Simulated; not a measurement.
# O2Bi2F2Ca2, PBE with spin-orbit coupling: a self-consistent calculation at fixed positions

Program: an electronic-structure code (development build), plane waves with its own PAW datasets. The cell is strained, with displaced atoms. It was generated, and needn't be a real material.

## Input

Lengths are in Å, energies in eV and positions fractional. Keys for the starting density, mixing and convergence are left out.

```yaml
crystal:
  lattice:
    - [2.686822, 2.79171, -0.021907]
    - [2.614218, -2.719106, 0.017751]
    - [0.010538, 0.10055, -13.828597]
  atoms:
    - { symbol: O, position: [0.233362, 0.23119, 0.992924] }
    - { symbol: O, position: [0.752529, 0.734265, 0.999659] }
    - { symbol: Bi, position: [0.26519, 0.743233, 0.911324] }
    - { symbol: Bi, position: [0.72356, 0.226772, 0.098153] }
    - { symbol: F, position: [0.248333, 0.24673, 0.497247] }
    - { symbol: F, position: [0.764931, 0.71767, 0.499429] }
    - { symbol: Ca, position: [0.232422, 0.77628, 0.606779] }
    - { symbol: Ca, position: [0.767971, 0.255122, 0.402886] }
kpoints:
  mp_grid: { grid: [5, 5, 2], shift: [0.0, 0.5, 0.0] }
magnetization:
  noncollinear: true
  spin_orbit: true
scf:
  occupations: { method: gaussian, width: 0.0111 }
hamiltonian:
  pseudopotentials: { kind: paw_fr }
  xc: pbe
total_charge: 1
basis:
  ecutwfc: 420
```

## Result

- Free energy: -31270.7178 eV per cell, -3908.8397 eV per atom (its zero depends on the PAW datasets)
- Energy extrapolated to zero smearing: -31270.7176 eV per cell
- Valence electrons: 75
- k-points at the start of the run: 26
- Spin: spinor wavefunctions, with every site's spin moment under 0.01 μB

Electrons near each atom are the smooth valence density's integral over a sphere (radii in Å: O 0.95, Bi 1.40, F 0.96, Ca 1.40). The spheres may overlap, only waves up to 11 Å⁻¹ are summed, and the values aren't ionic charges.

| Atom | Electrons |
|---|---|
| O 1 | 5.63 |
| O 2 | 5.62 |
| Bi 3 | 12.76 |
| Bi 4 | 12.64 |
| F 5 | 6.71 |
| F 6 | 6.72 |
| Ca 7 | 8.29 |
| Ca 8 | 8.39 |

Long-wave Fourier components of the smooth valence density, as its integral over the cell times exp(-iG·r), in electrons:

| h k l | d, Å | Re | Im |
|---|---|---|---|
| 0 0 1 | 13.828 | 6.69 | -0.14 |
| 0 0 2 | 6.914 | 39.6 | -0.15 |
| 0 0 3 | 4.609 | -1.48 | 0.24 |
| 1 0 0 | 3.872 | 0.19 | -0.07 |
| 0 1 0 | 3.769 | 0.83 | -0.13 |
| 1 0 1 | 3.739 | 15.0 | -0.11 |
| 1 0 -1 | 3.717 | -21.4 | -1.05 |
| 0 1 -1 | 3.645 | 19.0 | 1.04 |
| 0 1 1 | 3.628 | -16.4 | 0.60 |
| 0 0 4 | 3.457 | -1.23 | 4.24 |
| 1 0 2 | 3.394 | 5.85 | 0.45 |
| 1 0 -2 | 3.362 | -4.31 | -0.88 |
| 0 1 -2 | 3.322 | 3.39 | 2.74 |
| 0 1 2 | 3.297 | -4.45 | -2.51 |

This state isn't known to be the ground state.
